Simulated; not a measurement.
# I2Hg2Cl8Pd, PBE: a self-consistent calculation at fixed positions

Program: an electronic-structure code (development build), plane waves with its own PAW datasets. The cell is a crystal's, with a point defect. It was generated, and needn't be a real material.

## Input

Lengths are in Å, energies in eV and positions fractional. Keys for the starting density, mixing and convergence are left out.

```yaml
crystal:
  lattice:
    - [5.629835, 3.366238, -0.034545]
    - [5.608148, -3.329827, 0.026258]
    - [3.302072, 0.0931, -9.134553]
  atoms:
    - { symbol: I, position: [0.137966, 0.134784, 0.600152] }
    - { symbol: Hg, position: [0.866513, 0.866923, 0.394363] }
    - { symbol: Cl, position: [0.911072, 0.922212, 0.694679] }
    - { symbol: Cl, position: [0.078032, 0.080768, 0.304986] }
    - { symbol: Cl, position: [0.899447, 0.368693, 0.865334] }
    - { symbol: Cl, position: [0.630433, 0.101819, 0.138666] }
    - { symbol: Cl, position: [0.099326, 0.628424, 0.137914] }
    - { symbol: Cl, position: [0.365968, 0.895806, 0.863057] }
    - { symbol: Pd, position: [0.003045, 0.995863, 0.998238] }
    - { symbol: Hg, position: [0.372273, 0.374298, 0.832271] }
    - { symbol: I, position: [0.628115, 0.629189, 0.159521] }
    - { symbol: Cl, position: [0.348585, 0.350877, 0.498475] }
    - { symbol: Cl, position: [0.654727, 0.650482, 0.50206] }
kpoints:
  mp_grid: { grid: [3, 3, 2], shift: [0.5, 0.5, 0.5] }
magnetization:
  spin_polarized: false
scf:
  occupations: { method: fermi_dirac }
  lower_state_search: "off"
hamiltonian:
  pseudopotentials: { kind: paw }
  xc: pbe
basis:
  ecutwfc: 420
```

## Result

- Free energy: -58263.0518 eV per cell, -4481.7732 eV per atom (its zero depends on the PAW datasets)
- Energy extrapolated to zero smearing: -58262.9003 eV per cell
- Valence electrons: 148
- k-points at the start of the run: 9
- Spin: not polarised

Electrons near each atom are the smooth valence density's integral over a sphere (radii in Å: I 1.40, Hg 1.40, Cl 1.28, Pd 1.40). The spheres may overlap, only waves up to 11 Å⁻¹ are summed, and the values aren't ionic charges.

| Atom | Electrons |
|---|---|
| I 1 | 15.12 |
| Hg 2 | 18.67 |
| Cl 3 | 6.25 |
| Cl 4 | 6.24 |
| Cl 5 | 6.17 |
| Cl 6 | 6.18 |
| Cl 7 | 6.18 |
| Cl 8 | 6.21 |
| Pd 9 | 17.50 |
| Hg 10 | 18.38 |
| I 11 | 14.87 |
| Cl 12 | 6.28 |
| Cl 13 | 6.23 |

Long-wave Fourier components of the smooth valence density, as its integral over the cell times exp(-iG·r), in electrons:

| h k l | d, Å | Re | Im |
|---|---|---|---|
| 0 0 1 | 9.131 | 6.81 | 0.80 |
| 0 1 0 | 5.655 | 19.1 | 0.61 |
| 1 0 0 | 5.655 | 19.3 | -0.04 |
| 1 1 1 | 5.447 | 17.9 | -1.02 |
| 1 0 1 | 5.299 | 21.3 | -6.08 |
| 1 1 0 | 5.283 | 10.4 | 6.04 |
| 0 1 1 | 5.214 | 20.6 | -5.07 |
| 0 0 2 | 4.566 | 8.03 | 5.17 |
| 0 1 -1 | 4.484 | -34.5 | 1.87 |
| 1 0 -1 | 4.432 | -34.2 | 1.20 |
| 1 1 2 | 4.242 | -20.5 | -1.87 |
| 1 1 -1 | 4.018 | 16.6 | -1.46 |
| 1 0 2 | 3.955 | 18.0 | 2.69 |
| 0 1 2 | 3.884 | 17.3 | 2.87 |

This state isn't known to be the ground state.
